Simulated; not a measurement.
# N2C8Mg4Cu2, BLYP: a self-consistent calculation at fixed positions

Program: an electronic-structure code (development build), plane waves with its own PAW datasets. The cell is a known structure type with other elements put in, then strained and with its atoms displaced. It was generated, and needn't be a real material.

## Input

Lengths are in Å, energies in eV and positions fractional. Keys for the starting density, mixing and convergence are left out.

```yaml
crystal:
  lattice:
    - [0.170823, 6.143846, 0.108468]
    - [6.191116, -2.896492, -0.084564]
    - [-1.737503, 2.890888, -7.105069]
  atoms:
    - { symbol: "N", position: [0.88175, 0.868891, 0.126106] }
    - { symbol: "N", position: [0.105856, 0.123971, 0.880851] }
    - { symbol: C, position: [0.864349, 0.00717, 0.282955] }
    - { symbol: C, position: [0.175372, 0.006846, 0.686369] }
    - { symbol: C, position: [0.778043, 0.673148, 0.128317] }
    - { symbol: C, position: [0.245016, 0.364982, 0.871375] }
    - { symbol: C, position: [0.745628, 0.884873, 0.024986] }
    - { symbol: C, position: [0.895608, 0.111434, 0.972855] }
    - { symbol: C, position: [0.215698, 0.086977, 0.985148] }
    - { symbol: C, position: [0.119625, 0.904051, 0.018306] }
    - { symbol: Mg, position: [0.158715, 0.616501, 0.300589] }
    - { symbol: Mg, position: [0.851249, 0.386069, 0.681478] }
    - { symbol: Cu, position: [0.238991, 0.48895, 0.494714] }
    - { symbol: Cu, position: [0.729833, 0.481745, 0.516392] }
    - { symbol: Mg, position: [0.462673, 0.251875, 0.348173] }
    - { symbol: Mg, position: [0.560589, 0.751452, 0.669279] }
kpoints:
  mp_grid: { grid: [4, 3, 3], shift: [0.5, 0.5, 0.5] }
magnetization:
  spin_polarized: false
scf:
  occupations: { method: fermi_dirac, width: 0.0169 }
  lower_state_search: "off"
hamiltonian:
  pseudopotentials: { kind: paw }
  xc: blyp
basis:
  ecutwfc: 420
```

## Result

- Free energy: -23724.1314 eV per cell, -1482.7582 eV per atom (its zero depends on the PAW datasets)
- Energy extrapolated to zero smearing: -23724.1272 eV per cell
- Valence electrons: 120
- k-points at the start of the run: 18
- Spin: not polarised

Electrons near each atom are the smooth valence density's integral over a sphere (radii in Å: N 1.02, C 1.06, Mg 1.40, Cu 1.40). The spheres may overlap, only waves up to 11 Å⁻¹ are summed, and the values aren't ionic charges.

| Atom | Electrons |
|---|---|
| N 1 | 6.60 |
| N 2 | 6.18 |
| C 3 | 4.13 |
| C 4 | 3.59 |
| C 5 | 4.23 |
| C 6 | 3.44 |
| C 7 | 4.18 |
| C 8 | 4.64 |
| C 9 | 4.86 |
| C 10 | 4.82 |
| Mg 11 | 8.83 |
| Mg 12 | 9.13 |
| Cu 13 | 18.61 |
| Cu 14 | 18.74 |
| Mg 15 | 8.95 |
| Mg 16 | 8.83 |

Long-wave Fourier components of the smooth valence density, as the integral over the cell of the density times exp(-iG·r), in electrons:

| h k l | d, Å | Re | Im |
|---|---|---|---|
| 0 0 1 | 7.165 | -28.6 | 1.05 |
| 0 1 0 | 6.085 | -28.4 | -2.68 |
| 1 0 0 | 5.471 | 9.05 | 0.41 |
| 0 1 -1 | 5.311 | 43.7 | 6.70 |
| 1 -1 1 | 5.166 | 11.0 | 2.25 |
| 1 0 1 | 4.965 | 9.69 | -1.31 |
| 1 -1 0 | 4.918 | 11.5 | 0.30 |
| 0 1 1 | 4.170 | 51.0 | 3.40 |
| 1 0 -1 | 3.916 | 19.6 | 0.53 |
| 1 -1 2 | 3.712 | 9.50 | -1.87 |
| 0 0 2 | 3.582 | 20.2 | -3.58 |
| 1 1 0 | 3.547 | 0.49 | -0.20 |
| 0 1 -2 | 3.474 | -35.6 | -6.75 |
| 1 -1 -1 | 3.446 | 19.3 | 1.11 |

This state isn't known to be the ground state.
